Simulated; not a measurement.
# SbNCa3, a composed functional: a self-consistent calculation at fixed positions

Program: an electronic-structure code (development build), plane waves with its own PAW datasets. The cell is strained, with displaced atoms. It was generated, and needn't be a real material.

## Input

Lengths are in Å, energies in eV and positions fractional. Keys for the starting density, mixing and convergence are left out.

```yaml
crystal:
  lattice:
    - [4.941173, 0.048637, -0.012385]
    - [0.048637, 4.933751, -0.015798]
    - [-0.012385, -0.015798, 4.955224]
  atoms:
    - { symbol: Sb, position: [0.502218, 0.507377, 0.491486] }
    - { symbol: "N", position: [0.003271, 0.98623, 0.991169] }
    - { symbol: Ca, position: [0.992589, 0.483385, 0.513098] }
    - { symbol: Ca, position: [0.465239, 0.014534, 0.511888] }
    - { symbol: Ca, position: [0.476424, 0.51155, 0.011205] }
kpoints:
  mp_grid: { grid: [4, 4, 4], shift: [0.5, 0.5, 0.0] }
magnetization:
  spin_polarized: false
scf:
  occupations: { method: cold, width: 0.1393 }
  lower_state_search: "off"
hamiltonian:
  pseudopotentials: { kind: paw }
  xc:
    exchange: { pbe: { weight: 1.0, kappa: 1.265, mu: 0.1117 } }
    correlation: pbesol
basis:
  ecutwfc: 420
```

## Result

- Free energy: -12143.9069 eV per cell, -2428.7814 eV per atom (its zero depends on the PAW datasets)
- Energy extrapolated to zero smearing: -12143.9069 eV per cell
- Valence electrons: 50
- k-points at the start of the run: 32
- Spin: not polarised

Electrons near each atom are the smooth valence density's integral over a sphere (radii in Å: Sb 1.40, N 1.02, Ca 1.40). The spheres may overlap, only waves up to 11 Å⁻¹ are summed, and the values aren't ionic charges.

| Atom | Electrons |
|---|---|
| Sb 1 | 14.14 |
| N 2 | 4.24 |
| Ca 3 | 8.84 |
| Ca 4 | 8.84 |
| Ca 5 | 8.85 |

Long-wave Fourier components of the smooth valence density, as its integral over the cell times exp(-iG·r), in electrons:

| h k l | d, Å | Re | Im |
|---|---|---|---|
| 0 0 1 | 4.955 | -15.4 | 0.25 |
| 1 0 0 | 4.940 | -15.1 | -2.37 |
| 0 1 0 | 4.933 | -15.4 | 0.02 |
| 1 1 0 | 3.526 | 7.95 | -1.61 |
| 1 0 -1 | 3.507 | 7.72 | -1.34 |
| 0 1 -1 | 3.507 | 7.67 | 0.39 |
| 1 0 1 | 3.490 | 7.75 | 1.18 |
| 0 1 1 | 3.485 | 7.90 | 2.70 |
| 1 -1 0 | 3.457 | 7.87 | -0.26 |
| 1 1 -1 | 2.884 | 10.6 | 4.15 |
| 1 1 1 | 2.862 | 10.8 | 1.11 |
| 1 -1 1 | 2.837 | 10.5 | 0.41 |
| 1 -1 -1 | 2.834 | 10.0 | 3.37 |
| 0 0 2 | 2.478 | 23.9 | -1.02 |

This state isn't known to be the ground state.
